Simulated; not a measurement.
# LiClO4Bi2, a composed functional: a self-consistent calculation at fixed positions

Program: an electronic-structure code (development build), plane waves with its own PAW datasets. The cell is a known structure type with other elements put in, at an estimated volume, with no exact symmetry. It was generated, and needn't be a real material.

## Input

Lengths are in Å, energies in eV and positions fractional. Keys for the starting density, mixing and convergence are left out.

```yaml
crystal:
  lattice:
    - [3.80466458, -0.01769154, -0.02326449]
    - [-0.01769154, 3.91766397, 0.06252533]
    - [-0.05369965, 0.14432184, 8.74578323]
  atoms:
    - { symbol: Li, position: [0.983388, 0.986112, 0.984991] }
    - { symbol: Cl, position: [0.000604, 0.04161, 0.487792] }
    - { symbol: O, position: [0.489909, 0.057963, 0.849016] }
    - { symbol: O, position: [0.949838, 0.560429, 0.844474] }
    - { symbol: O, position: [0.49515, 0.069945, 0.146151] }
    - { symbol: O, position: [0.965885, 0.425551, 0.150632] }
    - { symbol: Bi, position: [0.560454, 0.467541, 0.716913] }
    - { symbol: Bi, position: [0.550638, 0.477114, 0.300217] }
kpoints:
  mp_grid: { grid: [5, 5, 2], shift: [0.0, 0.5, 0.5] }
magnetization:
  spin_polarized: false
scf:
  occupations: { method: fermi_dirac, width: 0.0193 }
  lower_state_search: "off"
hamiltonian:
  pseudopotentials: { kind: paw }
  xc: { exchange: pbe, correlation: pbe }
basis:
  ecutwfc: 420
```

## Result

- Free energy: -28342.4222 eV per cell, -3542.8028 eV per atom (its zero depends on the PAW datasets)
- Energy extrapolated to zero smearing: -28342.4148 eV per cell
- Valence electrons: 64
- k-points at the start of the run: 25
- Spin: not polarised

Electrons near each atom are the smooth valence density's integral over a sphere (radii in Å: Li 1.40, Cl 1.28, O 0.95, Bi 1.40). The spheres may overlap, only waves up to 11 Å⁻¹ are summed, and the values aren't ionic charges.

| Atom | Electrons |
|---|---|
| Li 1 | 2.75 |
| Cl 2 | 6.21 |
| O 3 | 5.59 |
| O 4 | 5.65 |
| O 5 | 5.44 |
| O 6 | 5.48 |
| Bi 7 | 13.18 |
| Bi 8 | 12.77 |

Long-wave Fourier components of the smooth valence density, as its integral over the cell times exp(-iG·r), in electrons:

| h k l | d, Å | Re | Im |
|---|---|---|---|
| 0 0 1 | 8.742 | 2.93 | 0.40 |
| 0 0 2 | 4.371 | -17.6 | 3.03 |
| 0 1 0 | 3.916 | -12.6 | -8.75 |
| 1 0 0 | 3.804 | -11.8 | 8.87 |
| 0 1 1 | 3.618 | -0.24 | -0.81 |
| 0 1 -1 | 3.531 | 5.91 | -0.18 |
| 1 0 -1 | 3.504 | 2.73 | 0.17 |
| 1 0 1 | 3.473 | 1.00 | -0.44 |
| 0 1 2 | 2.965 | 15.0 | 2.01 |
| 0 0 3 | 2.914 | -7.42 | -2.68 |
| 1 0 -2 | 2.887 | 17.3 | -4.28 |
| 0 1 -2 | 2.871 | 21.3 | 3.00 |
| 1 0 2 | 2.853 | 16.0 | -5.38 |
| 1 -1 0 | 2.741 | 2.38 | -11.4 |

This state isn't known to be the ground state.
